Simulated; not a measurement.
# OsZnBa2O6, LDA +U with spin-orbit coupling: a self-consistent calculation at fixed positions

Program: an electronic-structure code (development build), plane waves with its own PAW datasets. The cell is a known structure type with other elements put in, at an estimated volume. It was generated, and needn't be a real material.

## Input

Lengths are in Å, energies in eV and positions fractional. Keys for the starting density, mixing and convergence are left out.

```yaml
crystal:
  lattice:
    - [0.0, 4.07817262, 4.07817262]
    - [4.07817262, 0.0, 4.07817262]
    - [4.07817262, 4.07817262, 0.0]
  atoms:
    - { symbol: Os, position: [0.0, 0.0, 0.0] }
    - { symbol: Zn, position: [0.5, 0.5, 0.5] }
    - { symbol: Ba, position: [0.25, 0.25, 0.25] }
    - { symbol: Ba, position: [0.75, 0.75, 0.75] }
    - { symbol: O, position: [0.759920337, 0.240079663, 0.240079663] }
    - { symbol: O, position: [0.240079663, 0.759920337, 0.759920337] }
    - { symbol: O, position: [0.240079663, 0.759920337, 0.240079663] }
    - { symbol: O, position: [0.759920337, 0.240079663, 0.759920337] }
    - { symbol: O, position: [0.240079663, 0.240079663, 0.759920337] }
    - { symbol: O, position: [0.759920337, 0.759920337, 0.240079663] }
kpoints:
  mp_grid: { grid: [4, 4, 4], shift: [0.0, 0.0, 0.0] }
magnetization:
  noncollinear: true
  spin_orbit: true
scf:
  occupations: { method: fermi_dirac }
hamiltonian:
  pseudopotentials: { kind: paw_fr }
  xc: lda
  hubbard:
    projectors: all-electron-ortho-atomic
    sites: [{ species: Os, l: d, u_eff: 1.13 }]
basis:
  ecutwfc: 420
```

## Result

- Free energy: -29296.6873 eV per cell, -2929.6687 eV per atom (its zero depends on the PAW datasets)
- Energy extrapolated to zero smearing: -29296.5904 eV per cell
- Valence electrons: 84
- k-points at the start of the run: 8
- Spin: spinor wavefunctions, with every site's spin moment under 0.01 μB

Electrons near each atom are the smooth valence density's integral over a sphere (radii in Å: Os 1.40, Zn 1.40, Ba 1.40, O 0.95). The spheres may overlap, only waves up to 11 Å⁻¹ are summed, and the values aren't ionic charges.

| Atom | Electrons |
|---|---|
| Os 1 | 15.51 |
| Zn 2 | 11.48 |
| Ba 3 | 7.40 |
| Ba 4 | 7.40 |
| O 5 | 5.65 |
| O 6 | 5.65 |
| O 7 | 5.65 |
| O 8 | 5.65 |
| O 9 | 5.65 |
| O 10 | 5.65 |

Eigenvalues of the Hubbard occupation matrices (spin and orbital together):

- Os 1 5d: 0.46 0.46 0.46 0.46 0.48 0.48 0.76 0.76 0.76 0.76

Long-wave Fourier components of the smooth valence density, as its integral over the cell times exp(-iG·r), in electrons:

| h k l | d, Å | Re | Im |
|---|---|---|---|
| 0 0 1 | 4.709 | 4.12 | 0.00 |
| 0 1 0 | 4.709 | 4.12 | 0.00 |
| 1 0 0 | 4.709 | 4.12 | 0.00 |
| 1 1 1 | 4.709 | 4.12 | 0.00 |
| 0 1 1 | 4.078 | 20.5 | 0.00 |
| 1 0 1 | 4.078 | 20.5 | 0.00 |
| 1 1 0 | 4.078 | 20.5 | 0.00 |
| 0 1 -1 | 2.884 | 14.4 | 0.00 |
| 1 0 -1 | 2.884 | 14.4 | 0.00 |
| 1 1 2 | 2.884 | 14.4 | 0.00 |
| 1 2 1 | 2.884 | 14.4 | 0.00 |
| 1 -1 0 | 2.884 | 14.4 | 0.00 |
| 2 1 1 | 2.884 | 14.4 | 0.00 |
| 0 1 2 | 2.459 | -0.93 | 0.00 |

A later search on this cell and these settings reached a state 1.6 meV per atom lower, so the state above isn't the ground state.
